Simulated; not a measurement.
# NdH2, PBE: a self-consistent calculation at fixed positions

Program: an electronic-structure code (development build), plane waves with its own PAW datasets. The cell is a known structure type with other elements put in, then strained and with its atoms displaced. It was generated, and needn't be a real material.

## Input

Lengths are in Å, energies in eV and positions fractional. Keys for the starting density, mixing and convergence are left out.

```yaml
crystal:
  lattice:
    - [-2.013517, 1.977512, 2.478779]
    - [1.959791, -1.996356, 2.450347]
    - [1.941878, 1.924718, -2.494139]
  atoms:
    - { symbol: Nd, position: [0.123624, 0.141088, 0.104294] }
    - { symbol: H, position: [0.653004, 0.157285, 0.46417] }
    - { symbol: H, position: [0.363349, 0.819993, 0.638478] }
kpoints:
  mp_grid: { grid: [6, 6, 7], shift: [0.0, 0.0, 0.0] }
magnetization:
  spin_polarized: true
scf:
  occupations: { method: fermi_dirac }
hamiltonian:
  pseudopotentials: { kind: paw }
  xc: pbe
basis:
  ecutwfc: 420
```

## Result

- Free energy: -7363.2442 eV per cell, -2454.4147 eV per atom (its zero depends on the PAW datasets)
- Energy extrapolated to zero smearing: -7363.2001 eV per cell
- Valence electrons: 16
- k-points at the start of the run: 128
- Spin: collinear
- Total spin moment of the cell: about 3.8 μB

Electrons near each atom are the smooth valence density's integral over a sphere (radii in Å: Nd 1.40, H 0.66). The spheres may overlap, only waves up to 11 Å⁻¹ are summed, and the values aren't ionic charges. The spin moments are the program's own, from other spheres that don't overlap.

| Atom | Electrons | Spin moment, μB |
|---|---|---|
| Nd 1 | 11.72 | 2.78 |
| H 2 | 0.75 | 0.00 |
| H 3 | 0.70 | 0.00 |

Long-wave Fourier components of the smooth valence density, as its integral over the cell times exp(-iG·r), in electrons:

| h k l | d, Å | Re | Im |
|---|---|---|---|
| 1 0 -1 | 3.091 | 6.96 | -0.79 |
| 0 1 -1 | 3.071 | 6.67 | -1.51 |
| 1 0 0 | 3.046 | 3.83 | -4.62 |
| 0 1 0 | 3.025 | 4.98 | -5.12 |
| 1 -1 0 | 2.810 | 4.55 | 0.86 |
| 0 0 1 | 2.708 | 3.39 | -3.11 |
| 1 1 -1 | 2.464 | 1.60 | -4.62 |
| 1 -1 1 | 1.950 | 3.28 | -1.88 |
| 1 -1 -1 | 1.950 | 3.06 | 2.28 |
| 2 0 -1 | 1.862 | 2.28 | -1.92 |
| 0 2 -1 | 1.843 | 1.82 | -1.97 |
| 1 1 -2 | 1.842 | 3.09 | -0.36 |
| 1 1 0 | 1.803 | 0.12 | -2.36 |
| 2 -1 -1 | 1.675 | 1.61 | -0.04 |

This state isn't known to be the ground state. An open f shell has many self-consistent states, and a run often ends in a higher one.
